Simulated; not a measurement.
# Pt4Na2, a composed functional: a self-consistent calculation at fixed positions

Program: an electronic-structure code (development build), plane waves with its own PAW datasets. The cell is a slab in vacuum. It was generated, and needn't be a real material.

## Input

Lengths are in Å, energies in eV and positions fractional. Keys for the starting density, mixing and convergence are left out.

```yaml
crystal:
  lattice:
    - [5.310659, 0.0, 0.0]
    - [2.673645, 4.564746, 0.0]
    - [0.0, 0.0, 20.64540026]
  atoms:
    - { symbol: Pt, position: [0.64538, 0.639155, 0.4887488] }
    - { symbol: Pt, position: [0.180849, 0.620238, 0.48996674] }
    - { symbol: Pt, position: [0.798833, 0.803272, 0.58828602] }
    - { symbol: Pt, position: [0.683011, 0.143887, 0.48986607] }
    - { symbol: Na, position: [0.172556, 0.126951, 0.41171399] }
    - { symbol: Na, position: [0.154797, 0.138584, 0.57114192] }
kpoints:
  mp_grid: { grid: [4, 4, 1], shift: [0.5, 0.0, 0.0] }
magnetization:
  spin_polarized: false
scf:
  occupations: { method: gaussian, width: 0.0476 }
  lower_state_search: "off"
hamiltonian:
  pseudopotentials: { kind: paw }
  xc:
    exchange: { pbe: { weight: 1.0, kappa: 0.94, mu: 0.1596 } }
    correlation: pbe
efield:
  axis: 3
  dipole_correction: true
basis:
  ecutwfc: 420
```

## Result

- Free energy: -52675.6585 eV per cell, -8779.2764 eV per atom (its zero depends on the PAW datasets)
- Energy extrapolated to zero smearing: -52675.6519 eV per cell
- Valence electrons: 90
- k-points at the start of the run: 8
- Spin: not polarised

Electrons near each atom are the smooth valence density's integral over a sphere (radii in Å: Pt 1.40, Na 1.40). The spheres may overlap, only waves up to 11 Å⁻¹ are summed, and the values aren't ionic charges.

| Atom | Electrons |
|---|---|
| Pt 1 | 17.05 |
| Pt 2 | 16.98 |
| Pt 3 | 16.92 |
| Pt 4 | 17.02 |
| Na 5 | 8.25 |
| Na 6 | 8.30 |

Long-wave Fourier components of the smooth valence density, as its integral over the cell times exp(-iG·r), in electrons:

| h k l | d, Å | Re | Im |
|---|---|---|---|
| 0 0 1 | 20.645 | -84.1 | 5.04 |
| 0 0 2 | 10.323 | 68.3 | -7.60 |
| 0 0 3 | 6.882 | -47.6 | 6.37 |
| 0 0 4 | 5.161 | 28.1 | -1.64 |
| 1 1 0 | 4.598 | -7.67 | 6.40 |
| 1 0 0 | 4.582 | 3.50 | 12.1 |
| 0 1 0 | 4.565 | 4.05 | 11.8 |
| 1 1 1 | 4.489 | 1.03 | -12.8 |
| 1 1 -1 | 4.489 | 9.80 | -0.61 |
| 1 0 1 | 4.474 | -9.03 | -8.60 |
| 1 0 -1 | 4.474 | 5.06 | -14.2 |
| 0 1 1 | 4.457 | -8.82 | -8.45 |
| 0 1 -1 | 4.457 | 4.46 | -13.4 |
| 1 1 2 | 4.200 | 7.26 | 17.9 |

This state isn't known to be the ground state.
